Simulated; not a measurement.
# ClBi2O4Si, r2SCANh: a self-consistent calculation at fixed positions

Program: an electronic-structure code (development build), plane waves with its own PAW datasets. The cell is a known structure type with other elements put in, at an estimated volume. It was generated, and needn't be a real material.

## Input

Lengths are in Å, energies in eV and positions fractional. Keys for the starting density, mixing and convergence are left out.

```yaml
crystal:
  lattice:
    - [3.800286, 0.0, 0.0]
    - [0.0, 3.800286, 0.0]
    - [0.0, 0.0, 8.791854]
  atoms:
    - { symbol: Cl, position: [0.0, 0.0, 0.5] }
    - { symbol: Bi, position: [0.5, 0.5, 0.7197] }
    - { symbol: Bi, position: [0.5, 0.5, 0.2803] }
    - { symbol: O, position: [0.5, 0.0, 0.849] }
    - { symbol: O, position: [0.0, 0.5, 0.849] }
    - { symbol: O, position: [0.5, 0.0, 0.151] }
    - { symbol: O, position: [0.0, 0.5, 0.151] }
    - { symbol: Si, position: [0.0, 0.0, 0.0] }
kpoints:
  mp_grid: { grid: [3, 3, 1], shift: [0, 0, 0] }
magnetization:
  spin_polarized: false
scf:
  occupations: { method: fermi_dirac, width: 0.128 }
hamiltonian:
  pseudopotentials: { kind: paw }
  xc: r2scanh
basis:
  ecutwfc: 500
```

## Result

The hybrid ran on the mesh above. Its free energy and density were then corrected to a 5×5×2 mesh, by adding the change that an r2SCAN run showed between the two meshes.

- Free energy: -28813.7969 eV per cell, -3601.7246 eV per atom (its zero depends on the PAW datasets)
- Valence electrons: 65
- k-points at the start of the run: 3
- Spin: not polarised

Electrons near each atom are the smooth valence density's integral over a sphere (radii in Å: Cl 1.28, Bi 1.40, O 0.95, Si 1.40). The spheres may overlap, only waves up to 11 Å⁻¹ are summed, and the values aren't ionic charges.

| Atom | Electrons |
|---|---|
| Cl 1 | 6.23 |
| Bi 2 | 12.74 |
| Bi 3 | 12.74 |
| O 4 | 5.67 |
| O 5 | 5.67 |
| O 6 | 5.67 |
| O 7 | 5.67 |
| Si 8 | 2.70 |

Long-wave Fourier components of the smooth valence density, as its integral over the cell times exp(-iG·r), in electrons:

| h k l | d, Å | Re | Im |
|---|---|---|---|
| 0 0 1 | 8.792 | 5.30 | 0.00 |
| 0 0 2 | 4.396 | -19.3 | 0.00 |
| 0 1 0 | 3.800 | -13.0 | 0.00 |
| 1 0 0 | 3.800 | -13.0 | 0.00 |
| 0 1 1 | 3.488 | 0.60 | 0.00 |
| 0 1 -1 | 3.488 | 0.60 | 0.00 |
| 1 0 1 | 3.488 | 0.60 | 0.00 |
| 1 0 -1 | 3.488 | 0.60 | 0.00 |
| 0 0 3 | 2.931 | -11.2 | 0.00 |
| 0 1 2 | 2.875 | 17.9 | 0.00 |
| 0 1 -2 | 2.875 | 17.9 | 0.00 |
| 1 0 2 | 2.875 | 17.9 | 0.00 |
| 1 0 -2 | 2.875 | 17.9 | 0.00 |
| 1 1 0 | 2.687 | 0.74 | 0.00 |

This state isn't known to be the ground state.
